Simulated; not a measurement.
# Rb3Lu, a composed functional: a self-consistent calculation at fixed positions

Program: an electronic-structure code (development build), plane waves with its own PAW datasets. The cell is a known structure type with other elements put in, at an estimated volume. It was generated, and needn't be a real material.

## Input

Lengths are in Å, energies in eV and positions fractional. Keys for the starting density, mixing and convergence are left out.

```yaml
crystal:
  lattice:
    - [5.248531, 0.0, 0.0]
    - [0.0, 5.248531, 0.0]
    - [0.0, 0.0, 5.248531]
  atoms:
    - { symbol: Rb, position: [0.0, 0.5, 0.5] }
    - { symbol: Rb, position: [0.5, 0.0, 0.5] }
    - { symbol: Rb, position: [0.5, 0.5, 0.0] }
    - { symbol: Lu, position: [0.0, 0.0, 0.0] }
kpoints:
  mp_grid: { grid: [4, 4, 4], shift: [0.0, 0.0, 0.0] }
magnetization:
  spin_polarized: false
scf:
  occupations: { method: fermi_dirac, width: 0.0188 }
  lower_state_search: "off"
hamiltonian:
  pseudopotentials: { kind: paw }
  xc: { exchange: r2scan, correlation: pbesol }
basis:
  ecutwfc: 500
```

## Result

- Free energy: -24604.0328 eV per cell, -6151.0082 eV per atom (its zero depends on the PAW datasets)
- Energy extrapolated to zero smearing: -24604.0270 eV per cell
- Valence electrons: 52
- k-points at the start of the run: 10
- Spin: not polarised

Electrons near each atom are the smooth valence density's integral over a sphere (radii in Å: Rb 1.40, Lu 1.40). The spheres may overlap, only waves up to 11 Å⁻¹ are summed, and the values aren't ionic charges.

| Atom | Electrons |
|---|---|
| Rb 1 | 7.56 |
| Rb 2 | 7.56 |
| Rb 3 | 7.56 |
| Lu 4 | 22.77 |

Long-wave Fourier components of the smooth valence density, as its integral over the cell times exp(-iG·r), in electrons:

| h k l | d, Å | Re | Im |
|---|---|---|---|
| 0 0 1 | 5.248 | 15.0 | 0.00 |
| 0 1 0 | 5.248 | 15.0 | 0.00 |
| 1 0 0 | 5.248 | 15.0 | 0.00 |
| 0 1 1 | 3.711 | 13.7 | 0.00 |
| 0 1 -1 | 3.711 | 13.7 | 0.00 |
| 1 0 1 | 3.711 | 13.7 | 0.00 |
| 1 0 -1 | 3.711 | 13.7 | 0.00 |
| 1 1 0 | 3.711 | 13.7 | 0.00 |
| 1 -1 0 | 3.711 | 13.7 | 0.00 |
| 1 1 1 | 3.030 | 29.5 | 0.00 |
| 1 1 -1 | 3.030 | 29.5 | 0.00 |
| 1 -1 1 | 3.030 | 29.5 | 0.00 |
| 1 -1 -1 | 3.030 | 29.5 | 0.00 |
| 0 0 2 | 2.624 | 26.4 | 0.00 |

This state isn't known to be the ground state.
